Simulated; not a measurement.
# Er2As2O8, a composed functional: a self-consistent calculation at fixed positions

Program: an electronic-structure code (development build), plane waves with its own PAW datasets. The cell is a known structure type with other elements put in, then strained and with its atoms displaced. It was generated, and needn't be a real material.

## Input

Lengths are in Å, energies in eV and positions fractional. Keys for the starting density, mixing and convergence are left out.

```yaml
crystal:
  lattice:
    - [-3.43981, 3.552254, 3.037366]
    - [3.534565, -3.523491, 3.112756]
    - [3.350556, 3.434237, -3.004507]
  atoms:
    - { symbol: Er, position: [0.906015, 0.148826, 0.76316] }
    - { symbol: Er, position: [0.135172, 0.865231, 0.25181] }
    - { symbol: As, position: [0.636986, 0.386638, 0.251501] }
    - { symbol: As, position: [0.368094, 0.620932, 0.734897] }
    - { symbol: O, position: [0.281405, 0.217648, 0.05855] }
    - { symbol: O, position: [0.229852, 0.638267, 0.927621] }
    - { symbol: O, position: [0.631462, 0.205037, 0.439559] }
    - { symbol: O, position: [0.225093, 0.298981, 0.574356] }
    - { symbol: O, position: [0.705417, 0.812705, 0.918426] }
    - { symbol: O, position: [0.750061, 0.698401, 0.422653] }
    - { symbol: O, position: [0.366068, 0.752692, 0.553105] }
    - { symbol: O, position: [0.792981, 0.350875, 0.077573] }
kpoints:
  mp_grid: { grid: [4, 4, 4], shift: [0.5, 0.0, 0.5] }
magnetization:
  spin_polarized: false
scf:
  occupations: { method: fermi_dirac, width: 0.0452 }
  lower_state_search: standard
hamiltonian:
  pseudopotentials: { kind: paw }
  xc: { exchange: r2scan, correlation: pbe }
basis:
  ecutwfc: 500
```

## Result

- Free energy: -38469.2726 eV per cell, -3205.7727 eV per atom (its zero depends on the PAW datasets)
- Energy extrapolated to zero smearing: -38469.1152 eV per cell
- Valence electrons: 122
- k-points at the start of the run: 32
- Spin: not polarised

Electrons near each atom are the smooth valence density's integral over a sphere (radii in Å: Er 1.40, As 1.40, O 0.95). The spheres may overlap, only waves up to 11 Å⁻¹ are summed, and the values aren't ionic charges.

| Atom | Electrons |
|---|---|
| Er 1 | 19.94 |
| Er 2 | 19.78 |
| As 3 | 18.33 |
| As 4 | 20.06 |
| O 5 | 5.90 |
| O 6 | 6.13 |
| O 7 | 5.86 |
| O 8 | 6.11 |
| O 9 | 6.01 |
| O 10 | 6.08 |
| O 11 | 6.24 |
| O 12 | 6.08 |

Long-wave Fourier components of the smooth valence density, as its integral over the cell times exp(-iG·r), in electrons:

| h k l | d, Å | Re | Im |
|---|---|---|---|
| 1 -1 0 | 4.967 | -0.98 | 4.41 |
| 0 0 1 | 4.839 | -0.34 | 0.14 |
| 0 1 0 | 4.657 | -0.82 | -0.88 |
| 1 0 0 | 4.638 | 3.55 | -3.45 |
| 0 1 -1 | 4.592 | -4.14 | -2.22 |
| 1 0 -1 | 4.515 | 4.71 | -1.31 |
| 1 -1 1 | 3.492 | -60.7 | 4.07 |
| 1 -1 -1 | 3.441 | 59.2 | -2.58 |
| 1 1 -1 | 3.074 | -1.32 | 1.06 |
| 1 -2 0 | 2.808 | 2.65 | 0.43 |
| 1 -2 1 | 2.808 | 5.18 | 5.75 |
| 2 -1 0 | 2.796 | 4.25 | 2.03 |
| 1 0 1 | 2.781 | 8.54 | 2.90 |
| 0 1 1 | 2.772 | 3.03 | -2.88 |

This state isn't known to be the ground state.
